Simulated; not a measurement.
# DyNb3, PBE: a self-consistent calculation at fixed positions

Program: an electronic-structure code (development build), plane waves with its own PAW datasets. The cell is a crystal's, with a point defect. It was generated, and needn't be a real material.

## Input

Lengths are in Å, energies in eV and positions fractional. Keys for the starting density, mixing and convergence are left out.

```yaml
crystal:
  lattice:
    - [4.185664, -0.012196, -0.03045]
    - [-0.012196, 4.18187, 0.003719]
    - [-0.03045, 0.003719, 4.255117]
  atoms:
    - { symbol: Dy, position: [0.025526, 0.966794, 0.95511] }
    - { symbol: Nb, position: [0.020598, 0.473844, 0.520632] }
    - { symbol: Nb, position: [0.533502, 0.988329, 0.457521] }
    - { symbol: Nb, position: [0.550283, 0.460057, 0.076058] }
kpoints:
  mp_grid: { grid: [4, 4, 4], shift: [0.0, 0.0, 0.0] }
magnetization:
  spin_polarized: false
scf:
  occupations: { method: fermi_dirac }
  lower_state_search: "off"
hamiltonian:
  pseudopotentials: { kind: paw }
  xc: pbe
basis:
  ecutwfc: 420
```

## Result

- Free energy: -24256.4538 eV per cell, -6064.1135 eV per atom (its zero depends on the PAW datasets)
- Energy extrapolated to zero smearing: -24256.1633 eV per cell
- Valence electrons: 59
- k-points at the start of the run: 36
- Spin: not polarised

Electrons near each atom are the smooth valence density's integral over a sphere (radii in Å: Dy 1.40, Nb 1.40). The spheres may overlap, only waves up to 11 Å⁻¹ are summed, and the values aren't ionic charges.

| Atom | Electrons |
|---|---|
| Dy 1 | 18.40 |
| Nb 2 | 11.54 |
| Nb 3 | 11.60 |
| Nb 4 | 11.64 |

Long-wave Fourier components of the smooth valence density, as its integral over the cell times exp(-iG·r), in electrons:

| h k l | d, Å | Re | Im |
|---|---|---|---|
| 0 0 1 | 4.255 | 5.06 | -1.23 |
| 1 0 0 | 4.185 | 6.67 | 1.15 |
| 0 1 0 | 4.182 | 6.35 | 0.07 |
| 1 0 -1 | 3.006 | 3.98 | -9.73 |
| 0 1 1 | 2.985 | 4.93 | 5.50 |
| 0 1 -1 | 2.980 | 7.42 | -2.20 |
| 1 -1 0 | 2.967 | 4.52 | -4.36 |
| 1 0 1 | 2.962 | 8.01 | 8.45 |
| 1 1 0 | 2.950 | 5.91 | 0.85 |
| 1 -1 -1 | 2.447 | 23.3 | -10.5 |
| 1 1 -1 | 2.434 | 24.9 | -1.59 |
| 1 -1 1 | 2.421 | 22.9 | -7.50 |
| 1 1 1 | 2.414 | 24.5 | 0.99 |
| 0 0 2 | 2.127 | 17.8 | 2.62 |

This state isn't known to be the ground state.
